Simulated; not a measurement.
# Sb2Ag, PBE: a self-consistent calculation at fixed positions

Program: an electronic-structure code (development build), plane waves with its own PAW datasets. The cell is a known structure type with other elements put in, then strained and with its atoms displaced. It was generated, and needn't be a real material.

## Input

Lengths are in Å, energies in eV and positions fractional. Keys for the starting density, mixing and convergence are left out.

```yaml
crystal:
  lattice:
    - [1.737936, 2.857124, 0.091989]
    - [1.553797, -2.750807, -0.008625]
    - [-0.195506, -0.136237, -7.604893]
  atoms:
    - { symbol: Sb, position: [0.50676, 0.943419, 0.644606] }
    - { symbol: Sb, position: [0.957179, 0.486118, 0.343786] }
    - { symbol: Ag, position: [0.017, 0.081108, 0.021666] }
kpoints:
  mp_grid: { grid: [6, 6, 3], shift: [0.0, 0.5, 0.5] }
magnetization:
  spin_polarized: false
scf:
  occupations: { method: fermi_dirac }
  lower_state_search: "off"
hamiltonian:
  pseudopotentials: { kind: paw }
  xc: pbe
basis:
  ecutwfc: 420
```

## Result

- Free energy: -20558.0463 eV per cell, -6852.6821 eV per atom (its zero depends on the PAW datasets)
- Energy extrapolated to zero smearing: -20558.0234 eV per cell
- Valence electrons: 49
- k-points at the start of the run: 54
- Spin: not polarised

Electrons near each atom are the smooth valence density's integral over a sphere (radii in Å: Sb 1.40, Ag 1.40). The spheres may overlap, only waves up to 11 Å⁻¹ are summed, and the values aren't ionic charges.

| Atom | Electrons |
|---|---|
| Sb 1 | 13.11 |
| Sb 2 | 13.16 |
| Ag 3 | 17.92 |

Long-wave Fourier components of the smooth valence density, as its integral over the cell times exp(-iG·r), in electrons:

| h k l | d, Å | Re | Im |
|---|---|---|---|
| 0 0 1 | 7.594 | 1.68 | -2.97 |
| 0 0 2 | 3.797 | 7.47 | -4.40 |
| 1 0 0 | 2.914 | 12.0 | 1.34 |
| 1 -1 0 | 2.798 | -4.86 | 6.41 |
| 1 0 -1 | 2.778 | 11.0 | 12.1 |
| 0 1 0 | 2.756 | 9.81 | -3.62 |
| 1 0 1 | 2.667 | 13.3 | -16.8 |
| 1 -1 -1 | 2.655 | 22.3 | 4.08 |
| 0 1 -1 | 2.612 | 13.0 | -17.6 |
| 1 -1 1 | 2.598 | 16.0 | 2.60 |
| 0 1 1 | 2.571 | 6.03 | 4.09 |
| 0 0 3 | 2.531 | 24.4 | -2.80 |
| 1 0 -2 | 2.383 | 10.7 | -12.3 |
| 1 -1 -2 | 2.289 | 8.03 | 6.14 |

This state isn't known to be the ground state.
